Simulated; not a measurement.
# PbAl3I2La4, a composed functional: a self-consistent calculation at fixed positions

Program: an electronic-structure code (development build), plane waves with its own PAW datasets. The cell is a crystal's, with a point defect. It was generated, and needn't be a real material.

## Input

Lengths are in Å, energies in eV and positions fractional. Keys for the starting density, mixing and convergence are left out.

```yaml
crystal:
  lattice:
    - [4.457393, -0.0238, 0.007535]
    - [-2.249307, 3.924008, -0.031402]
    - [0.030344, -0.128497, 18.171373]
  atoms:
    - { symbol: Pb, position: [0.700016, 0.329441, 0.006549] }
    - { symbol: Al, position: [0.333341, 0.654544, 0.500025] }
    - { symbol: Al, position: [0.64264, 0.321102, 0.486693] }
    - { symbol: Al, position: [0.305795, 0.65528, 0.991723] }
    - { symbol: I, position: [0.372169, 0.67724, 0.241169] }
    - { symbol: I, position: [0.681277, 0.363716, 0.748415] }
    - { symbol: La, position: [0.998055, 0.982034, 0.124489] }
    - { symbol: La, position: [0.003424, 0.988978, 0.623598] }
    - { symbol: La, position: [0.996118, 0.014085, 0.370523] }
    - { symbol: La, position: [0.998105, 0.99969, 0.885243] }
kpoints:
  mp_grid: { grid: [5, 5, 1], shift: [0.0, 0.0, 0.5] }
magnetization:
  spin_polarized: false
scf:
  occupations: { method: methfessel_paxton, width: 0.0401 }
  lower_state_search: "off"
hamiltonian:
  pseudopotentials: { kind: paw }
  xc: { exchange: rpw86, correlation: vwn5 }
total_charge: 1
basis:
  ecutwfc: 420
```

## Result

- Free energy: -54532.3536 eV per cell, -5453.2354 eV per atom (its zero depends on the PAW datasets)
- Energy extrapolated to zero smearing: -54532.3537 eV per cell
- Valence electrons: 100
- k-points at the start of the run: 13
- Spin: not polarised

Electrons near each atom are the smooth valence density's integral over a sphere (radii in Å: Pb 1.40, Al 1.40, I 1.40, La 1.40). The spheres may overlap, only waves up to 11 Å⁻¹ are summed, and the values aren't ionic charges.

| Atom | Electrons |
|---|---|
| Pb 1 | 12.44 |
| Al 2 | 2.11 |
| Al 3 | 2.12 |
| Al 4 | 2.37 |
| I 5 | 15.18 |
| I 6 | 15.15 |
| La 7 | 8.21 |
| La 8 | 8.12 |
| La 9 | 8.14 |
| La 10 | 8.19 |

Long-wave Fourier components of the smooth valence density, as its integral over the cell times exp(-iG·r), in electrons:

| h k l | d, Å | Re | Im |
|---|---|---|---|
| 0 0 1 | 18.170 | 12.2 | -1.38 |
| 0 0 2 | 9.085 | -9.98 | -2.53 |
| 0 0 3 | 6.057 | 9.16 | -0.25 |
| 0 0 4 | 4.543 | 14.3 | 3.28 |
| 0 1 0 | 3.912 | 2.93 | -5.10 |
| 1 -1 0 | 3.890 | 5.27 | -5.90 |
| 1 0 0 | 3.855 | 4.32 | 10.2 |
| 0 1 -1 | 3.835 | -23.1 | -3.08 |
| 0 1 1 | 3.813 | 15.4 | -8.74 |
| 1 -1 1 | 3.812 | 16.4 | -6.55 |
| 1 -1 -1 | 3.797 | -28.0 | -4.49 |
| 1 0 -1 | 3.775 | 16.8 | 4.28 |
| 1 0 1 | 3.768 | -20.7 | 10.4 |
| 0 0 5 | 3.634 | 8.97 | 0.52 |

This state isn't known to be the ground state.
